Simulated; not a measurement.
# La4Au6Nb4, a composed functional: a self-consistent calculation at fixed positions

Program: an electronic-structure code (development build), plane waves with its own PAW datasets. The cell is a slab in vacuum. It was generated, and needn't be a real material.

## Input

Lengths are in Å, energies in eV and positions fractional. Keys for the starting density, mixing and convergence are left out.

```yaml
crystal:
  lattice:
    - [5.004042, 0.0, 0.0]
    - [-2.731793, 4.178014, 0.0]
    - [0.0, 0.0, 30.89765675]
  atoms:
    - { symbol: La, position: [0.192352, 0.685107, 0.54719891] }
    - { symbol: La, position: [0.575276, 0.424536, 0.27510177] }
    - { symbol: La, position: [0.112694, 0.582128, 0.66469266] }
    - { symbol: La, position: [0.878553, 0.076193, 0.40803423] }
    - { symbol: Au, position: [0.815569, 0.999096, 0.5038361] }
    - { symbol: Au, position: [0.890993, 0.098333, 0.3182378] }
    - { symbol: Au, position: [0.787655, 0.933604, 0.71569174] }
    - { symbol: Au, position: [0.453707, 0.272623, 0.60872397] }
    - { symbol: Au, position: [0.17323, 0.685148, 0.4459155] }
    - { symbol: Au, position: [0.493841, 0.397623, 0.37716954] }
    - { symbol: Nb, position: [0.771125, 0.936292, 0.60030633] }
    - { symbol: Nb, position: [0.42428, 0.242816, 0.72489823] }
    - { symbol: Nb, position: [0.216996, 0.743326, 0.34681527] }
    - { symbol: Nb, position: [0.492739, 0.353544, 0.48114506] }
kpoints:
  mp_grid: { grid: [4, 4, 1], shift: [0.5, 0.0, 0.0] }
magnetization:
  spin_polarized: false
scf:
  occupations: { method: gaussian, width: 0.1883 }
  lower_state_search: "off"
hamiltonian:
  pseudopotentials: { kind: paw }
  xc: { exchange: r2scan, correlation: pbe }
efield:
  axis: 3
  dipole_correction: true
basis:
  ecutwfc: 500
```

## Result

- Free energy: -122272.9377 eV per cell, -8733.7813 eV per atom (its zero depends on the PAW datasets)
- Energy extrapolated to zero smearing: -122272.7461 eV per cell
- Valence electrons: 210
- k-points at the start of the run: 8
- Spin: not polarised

Electrons near each atom are the smooth valence density's integral over a sphere (radii in Å: La 1.40, Au 1.40, Nb 1.40). The spheres may overlap, only waves up to 11 Å⁻¹ are summed, and the values aren't ionic charges.

| Atom | Electrons |
|---|---|
| La 1 | 8.32 |
| La 2 | 8.14 |
| La 3 | 8.22 |
| La 4 | 8.43 |
| Au 5 | 18.00 |
| Au 6 | 18.00 |
| Au 7 | 17.89 |
| Au 8 | 17.92 |
| Au 9 | 17.95 |
| Au 10 | 18.01 |
| Nb 11 | 11.17 |
| Nb 12 | 11.02 |
| Nb 13 | 11.10 |
| Nb 14 | 11.05 |

Long-wave Fourier components of the smooth valence density, as its integral over the cell times exp(-iG·r), in electrons:

| h k l | d, Å | Re | Im |
|---|---|---|---|
| 0 0 1 | 30.898 | -136 | -1.73 |
| 0 0 2 | 15.449 | 5.99 | 14.2 |
| 0 0 3 | 10.299 | 41.2 | -20.3 |
| 0 0 4 | 7.724 | -2.58 | 3.68 |
| 0 0 5 | 6.179 | -24.1 | 14.2 |
| 0 0 6 | 5.150 | 4.22 | -1.08 |
| 0 0 7 | 4.414 | 8.76 | -32.0 |
| 1 -1 0 | 4.396 | 21.1 | 10.6 |
| 1 -1 1 | 4.352 | -5.30 | 0.06 |
| 1 -1 -1 | 4.352 | -9.25 | -14.0 |
| 1 -1 2 | 4.228 | -16.8 | -4.62 |
| 1 -1 -2 | 4.228 | -8.72 | 5.24 |
| 1 0 0 | 4.188 | -9.00 | 12.1 |
| 0 1 0 | 4.178 | 15.6 | -12.6 |

This state isn't known to be the ground state.
